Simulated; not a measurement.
# Rb2I6Pt, a composed functional: a self-consistent calculation at fixed positions

Program: an electronic-structure code (development build), plane waves with its own PAW datasets. The cell matches entry 7222602 of the Crystallography Open Database, at 0.997 times its volume per atom.

## Input

Lengths are in Å, energies in eV and positions fractional. Keys for the starting density, mixing and convergence are left out.

```yaml
crystal:
  lattice:
    - [0.0, 5.602856, 5.602856]
    - [5.602856, 0.0, 5.602856]
    - [5.602856, 5.602856, 0.0]
  atoms:
    - { symbol: Rb, position: [0.25, 0.25, 0.25] }
    - { symbol: Rb, position: [0.75, 0.75, 0.75] }
    - { symbol: I, position: [0.2392, 0.2392, 0.7608] }
    - { symbol: I, position: [0.7608, 0.7608, 0.2392] }
    - { symbol: I, position: [0.7608, 0.2392, 0.2392] }
    - { symbol: I, position: [0.2392, 0.7608, 0.7608] }
    - { symbol: I, position: [0.2392, 0.7608, 0.2392] }
    - { symbol: I, position: [0.7608, 0.2392, 0.7608] }
    - { symbol: Pt, position: [0.0, 0.0, 0.0] }
kpoints:
  mp_grid: { grid: [3, 3, 3], shift: [0.0, 0.0, 0.0] }
magnetization:
  spin_polarized: false
scf:
  occupations: { method: methfessel_paxton, width: 0.2144 }
  lower_state_search: "off"
hamiltonian:
  pseudopotentials: { kind: paw }
  xc:
    exchange: { pbe: { weight: 1.0, kappa: 0.774, mu: 0.1878 } }
    correlation: { pbe: { weight: 1.0, beta: 0.0858 } }
basis:
  ecutwfc: 420
```

## Result

- Free energy: -63810.2597 eV per cell, -7090.0289 eV per atom (its zero depends on the PAW datasets)
- Energy extrapolated to zero smearing: -63810.2627 eV per cell
- Valence electrons: 138
- k-points at the start of the run: 4
- Spin: not polarised

Electrons near each atom are the smooth valence density's integral over a sphere (radii in Å: Rb 1.40, I 1.40, Pt 1.40). The spheres may overlap, only waves up to 11 Å⁻¹ are summed, and the values aren't ionic charges.

| Atom | Electrons |
|---|---|
| Rb 1 | 7.44 |
| Rb 2 | 7.44 |
| I 3 | 15.09 |
| I 4 | 15.09 |
| I 5 | 15.09 |
| I 6 | 15.09 |
| I 7 | 15.09 |
| I 8 | 15.09 |
| Pt 9 | 16.97 |

Long-wave Fourier components of the smooth valence density, as its integral over the cell times exp(-iG·r), in electrons:

| h k l | d, Å | Re | Im |
|---|---|---|---|
| 1 1 1 | 6.470 | 22.1 | 0.00 |
| 0 0 1 | 6.470 | 22.1 | 0.00 |
| 0 1 0 | 6.470 | 22.1 | 0.00 |
| 1 0 0 | 6.470 | 22.1 | 0.00 |
| 0 1 1 | 5.603 | 30.5 | 0.00 |
| 1 0 1 | 5.603 | 30.5 | 0.00 |
| 1 1 0 | 5.603 | 30.5 | 0.00 |
| 1 1 2 | 3.962 | -0.26 | 0.00 |
| 1 2 1 | 3.962 | -0.26 | 0.00 |
| 1 -1 0 | 3.962 | -0.26 | 0.00 |
| 2 1 1 | 3.962 | -0.26 | 0.00 |
| 0 1 -1 | 3.962 | -0.26 | 0.00 |
| 1 0 -1 | 3.962 | -0.26 | 0.00 |
| 2 2 1 | 3.379 | 10.5 | 0.00 |

This state isn't known to be the ground state.
